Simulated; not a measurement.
# RhPr, r2SCAN: a self-consistent calculation at fixed positions

Program: an electronic-structure code (development build), plane waves with its own PAW datasets. The cell is a known structure type with other elements put in, at an estimated volume. It was generated, and needn't be a real material.

## Input

Lengths are in Å, energies in eV and positions fractional. Keys for the starting density, mixing and convergence are left out.

```yaml
crystal:
  lattice:
    - [3.521057, 0.0, 0.0]
    - [0.0, 3.521057, 0.0]
    - [0.0, 0.0, 3.521057]
  atoms:
    - { symbol: Rh, position: [0.0, 0.0, 0.0] }
    - { symbol: Pr, position: [0.5, 0.5, 0.5] }
kpoints:
  mp_grid: { grid: [5, 5, 5], shift: [0.5, 0.5, 0.5] }
magnetization:
  spin_polarized: false
scf:
  occupations: { method: gaussian, width: 0.0575 }
  lower_state_search: standard
hamiltonian:
  pseudopotentials: { kind: paw }
  xc: r2scan
basis:
  ecutwfc: 500
```

## Result

- Free energy: -13363.9400 eV per cell, -6681.9700 eV per atom (its zero depends on the PAW datasets)
- Energy extrapolated to zero smearing: -13363.9308 eV per cell
- Valence electrons: 30
- k-points at the start of the run: 63 (the crystal's symmetry wasn't imposed)
- Spin: not polarised

Electrons near each atom are the smooth valence density's integral over a sphere (radii in Å: Rh 1.40, Pr 1.40). The spheres may overlap, only waves up to 11 Å⁻¹ are summed, and the values aren't ionic charges.

| Atom | Electrons |
|---|---|
| Rh 1 | 16.24 |
| Pr 2 | 10.48 |

Long-wave Fourier components of the smooth valence density, as the integral over the cell of the density times exp(-iG·r), in electrons:

| h k l | d, Å | Re | Im |
|---|---|---|---|
| 0 0 1 | 3.521 | 5.33 | 0.00 |
| 0 1 0 | 3.521 | 5.32 | 0.00 |
| 1 0 0 | 3.521 | 5.32 | 0.00 |
| 0 1 1 | 2.490 | 13.0 | 0.00 |
| 0 1 -1 | 2.490 | 13.0 | 0.00 |
| 1 0 1 | 2.490 | 13.0 | 0.00 |
| 1 0 -1 | 2.490 | 13.0 | 0.00 |
| 1 1 0 | 2.490 | 13.0 | 0.00 |
| 1 -1 0 | 2.490 | 13.0 | 0.00 |
| 1 1 1 | 2.033 | 4.22 | 0.00 |
| 1 1 -1 | 2.033 | 4.22 | 0.00 |
| 1 -1 1 | 2.033 | 4.21 | 0.00 |
| 1 -1 -1 | 2.033 | 4.21 | 0.00 |
| 0 0 2 | 1.760 | 6.77 | 0.00 |

This state isn't known to be the ground state. Spin polarisation was switched off, and a magnetic state may lie much lower.
